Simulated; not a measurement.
# CsHgCl3, a composed functional: a self-consistent calculation at fixed positions

Program: an electronic-structure code (development build), plane waves with its own PAW datasets. The cell is a known structure type with other elements put in, at an estimated volume. It was generated, and needn't be a real material.

## Input

Lengths are in Å, energies in eV and positions fractional. Keys for the starting density, mixing and convergence are left out.

```yaml
crystal:
  lattice:
    - [5.172228, 0.0, 0.0]
    - [0.0, 5.172228, 0.0]
    - [0.0, 0.0, 5.172228]
  atoms:
    - { symbol: Cs, position: [0.0, 0.0, 0.0] }
    - { symbol: Hg, position: [0.5, 0.5, 0.5] }
    - { symbol: Cl, position: [0.0, 0.5, 0.5] }
    - { symbol: Cl, position: [0.5, 0.0, 0.5] }
    - { symbol: Cl, position: [0.5, 0.5, 0.0] }
kpoints:
  mp_grid: { grid: [4, 4, 4], shift: [0.5, 0.5, 0.5] }
magnetization:
  spin_polarized: false
scf:
  occupations: { method: fermi_dirac, width: 0.0322 }
  lower_state_search: "off"
hamiltonian:
  pseudopotentials: { kind: paw }
  xc:
    exchange: { pbe: { weight: 1.0, kappa: 0.705, mu: 0.206 } }
    correlation: pbe
basis:
  ecutwfc: 420
```

## Result

- Free energy: -22676.1831 eV per cell, -4535.2366 eV per atom (its zero depends on the PAW datasets)
- Energy extrapolated to zero smearing: -22676.1831 eV per cell
- Valence electrons: 50
- k-points at the start of the run: 4
- Spin: not polarised

Electrons near each atom are the smooth valence density's integral over a sphere (radii in Å: Cs 1.40, Hg 1.40, Cl 1.28). The spheres may overlap, only waves up to 11 Å⁻¹ are summed, and the values aren't ionic charges.

| Atom | Electrons |
|---|---|
| Cs 1 | 6.68 |
| Hg 2 | 18.52 |
| Cl 3 | 6.23 |
| Cl 4 | 6.23 |
| Cl 5 | 6.23 |

Long-wave Fourier components of the smooth valence density, as its integral over the cell times exp(-iG·r), in electrons:

| h k l | d, Å | Re | Im |
|---|---|---|---|
| 0 0 1 | 5.172 | -16.3 | 0.00 |
| 0 1 0 | 5.172 | -16.3 | 0.00 |
| 1 0 0 | 5.172 | -16.3 | 0.00 |
| 0 1 1 | 3.657 | 14.0 | 0.00 |
| 0 1 -1 | 3.657 | 14.0 | 0.00 |
| 1 0 1 | 3.657 | 14.0 | 0.00 |
| 1 0 -1 | 3.657 | 14.0 | 0.00 |
| 1 1 0 | 3.657 | 14.0 | 0.00 |
| 1 -1 0 | 3.657 | 14.0 | 0.00 |
| 1 1 1 | 2.986 | 1.02 | 0.00 |
| 1 1 -1 | 2.986 | 1.02 | 0.00 |
| 1 -1 1 | 2.986 | 1.02 | 0.00 |
| 1 -1 -1 | 2.986 | 1.02 | 0.00 |
| 0 0 2 | 2.586 | 21.2 | 0.00 |

This state isn't known to be the ground state.
